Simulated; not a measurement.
# Ir2Li2Sn8, r2SCAN: a self-consistent calculation at fixed positions

Program: an electronic-structure code (development build), plane waves with its own PAW datasets. The cell matches entry 1529009 of the Crystallography Open Database, at 1.013 times its volume per atom.

## Input

Lengths are in Å, energies in eV and positions fractional. Keys for the starting density, mixing and convergence are left out.

```yaml
crystal:
  lattice:
    - [0.0, 6.584144, 0.0]
    - [6.584144, 0.0, 0.0]
    - [3.292072, 3.292072, -5.667052]
  atoms:
    - { symbol: Ir, position: [0.25, 0.25, 0.5] }
    - { symbol: Ir, position: [0.75, 0.75, 0.5] }
    - { symbol: Li, position: [0.0, 0.0, 0.0] }
    - { symbol: Li, position: [0.5, 0.5, 0.0] }
    - { symbol: Sn, position: [0.7095, 0.5245, 0.266] }
    - { symbol: Sn, position: [0.5245, 0.0245, 0.266] }
    - { symbol: Sn, position: [0.0245, 0.2095, 0.266] }
    - { symbol: Sn, position: [0.2095, 0.7095, 0.266] }
    - { symbol: Sn, position: [0.7905, 0.2905, 0.734] }
    - { symbol: Sn, position: [0.9755, 0.7905, 0.734] }
    - { symbol: Sn, position: [0.4755, 0.9755, 0.734] }
    - { symbol: Sn, position: [0.2905, 0.4755, 0.734] }
kpoints:
  mp_grid: { grid: [3, 3, 3], shift: [0.0, 0.0, 0.5] }
magnetization:
  spin_polarized: false
scf:
  occupations: { method: fermi_dirac }
  lower_state_search: "off"
hamiltonian:
  pseudopotentials: { kind: paw }
  xc: r2scan
basis:
  ecutwfc: 500
```

## Result

- Free energy: -72620.1380 eV per cell, -6051.6782 eV per atom (its zero depends on the PAW datasets)
- Energy extrapolated to zero smearing: -72620.1074 eV per cell
- Valence electrons: 152
- k-points at the start of the run: 6
- Spin: not polarised

Electrons near each atom are the smooth valence density's integral over a sphere (radii in Å: Ir 1.40, Li 1.40, Sn 1.40). The spheres may overlap, only waves up to 11 Å⁻¹ are summed, and the values aren't ionic charges.

| Atom | Electrons |
|---|---|
| Ir 1 | 16.02 |
| Ir 2 | 16.02 |
| Li 3 | 2.86 |
| Li 4 | 2.86 |
| Sn 5 | 12.30 |
| Sn 6 | 12.30 |
| Sn 7 | 12.30 |
| Sn 8 | 12.30 |
| Sn 9 | 12.30 |
| Sn 10 | 12.30 |
| Sn 11 | 12.30 |
| Sn 12 | 12.30 |

Long-wave Fourier components of the smooth valence density, as its integral over the cell times exp(-iG·r), in electrons:

| h k l | d, Å | Re | Im |
|---|---|---|---|
| 0 0 1 | 5.667 | -33.5 | 0.00 |
| 1 1 1 | 4.656 | 5.55 | 0.00 |
| 1 -1 0 | 4.656 | 5.55 | 0.00 |
| 1 1 0 | 3.597 | -17.0 | 0.00 |
| 1 1 2 | 3.597 | -17.0 | 0.00 |
| 1 -1 1 | 3.597 | -17.0 | 0.00 |
| 1 -1 -1 | 3.597 | -17.0 | 0.00 |
| 0 2 1 | 3.292 | -2.06 | 0.00 |
| 2 0 1 | 3.292 | -2.06 | 0.00 |
| 1 2 1 | 2.850 | 32.1 | 0.00 |
| 1 2 2 | 2.850 | 32.1 | 0.00 |
| 1 -2 0 | 2.850 | -32.1 | 0.00 |
| 1 -2 -1 | 2.850 | -32.1 | 0.00 |
| 2 1 1 | 2.850 | -32.1 | 0.00 |

This state isn't known to be the ground state.
